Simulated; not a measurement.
# I2Ag2, PBE: a self-consistent calculation at fixed positions

Program: an electronic-structure code (development build), plane waves with its own PAW datasets. The cell is strained, with displaced atoms. It was generated, and needn't be a real material.

## Input

Lengths are in Å, energies in eV and positions fractional. Keys for the starting density, mixing and convergence are left out.

```yaml
crystal:
  lattice:
    - [4.664073, -0.010895, -0.005174]
    - [-0.010895, 4.631533, 0.012531]
    - [-0.006778, 0.016416, 6.166722]
  atoms:
    - { symbol: I, position: [0.558208, 0.004787, 0.279265] }
    - { symbol: I, position: [0.079175, 0.492985, 0.683984] }
    - { symbol: Ag, position: [0.968689, 0.982559, 0.995874] }
    - { symbol: Ag, position: [0.479171, 0.508136, 0.996666] }
kpoints:
  mp_grid: { grid: [4, 4, 3], shift: [0.0, 0.0, 0.5] }
magnetization:
  spin_polarized: false
scf:
  occupations: { method: fermi_dirac, width: 0.0337 }
  lower_state_search: "off"
hamiltonian:
  pseudopotentials: { kind: paw }
  xc: pbe
basis:
  ecutwfc: 420
```

## Result

- Free energy: -30207.6594 eV per cell, -7551.9149 eV per atom (its zero depends on the PAW datasets)
- Energy extrapolated to zero smearing: -30207.6594 eV per cell
- Valence electrons: 72
- k-points at the start of the run: 26
- Spin: not polarised

Electrons near each atom are the smooth valence density's integral over a sphere (radii in Å: I 1.40, Ag 1.40). The spheres may overlap, only waves up to 11 Å⁻¹ are summed, and the values aren't ionic charges.

| Atom | Electrons |
|---|---|
| I 1 | 15.10 |
| I 2 | 15.07 |
| Ag 3 | 17.95 |
| Ag 4 | 17.96 |

Long-wave Fourier components of the smooth valence density, as its integral over the cell times exp(-iG·r), in electrons:

| h k l | d, Å | Re | Im |
|---|---|---|---|
| 0 0 1 | 6.167 | 25.4 | -0.18 |
| 1 0 0 | 4.664 | -0.90 | -0.57 |
| 0 1 0 | 4.631 | -0.09 | 1.55 |
| 1 0 -1 | 3.724 | -11.7 | -18.1 |
| 1 0 1 | 3.716 | 6.97 | 22.9 |
| 0 1 1 | 3.713 | 2.61 | -19.8 |
| 0 1 -1 | 3.694 | 2.45 | 24.9 |
| 1 -1 0 | 3.294 | 7.01 | 12.8 |
| 1 1 0 | 3.279 | 6.39 | 14.1 |
| 0 0 2 | 3.083 | 9.06 | -2.75 |
| 1 -1 -1 | 2.912 | 31.1 | -1.27 |
| 1 -1 1 | 2.899 | 27.9 | 2.67 |
| 1 1 1 | 2.898 | 28.8 | 3.67 |
| 1 1 -1 | 2.892 | 29.5 | 0.93 |

This state isn't known to be the ground state.
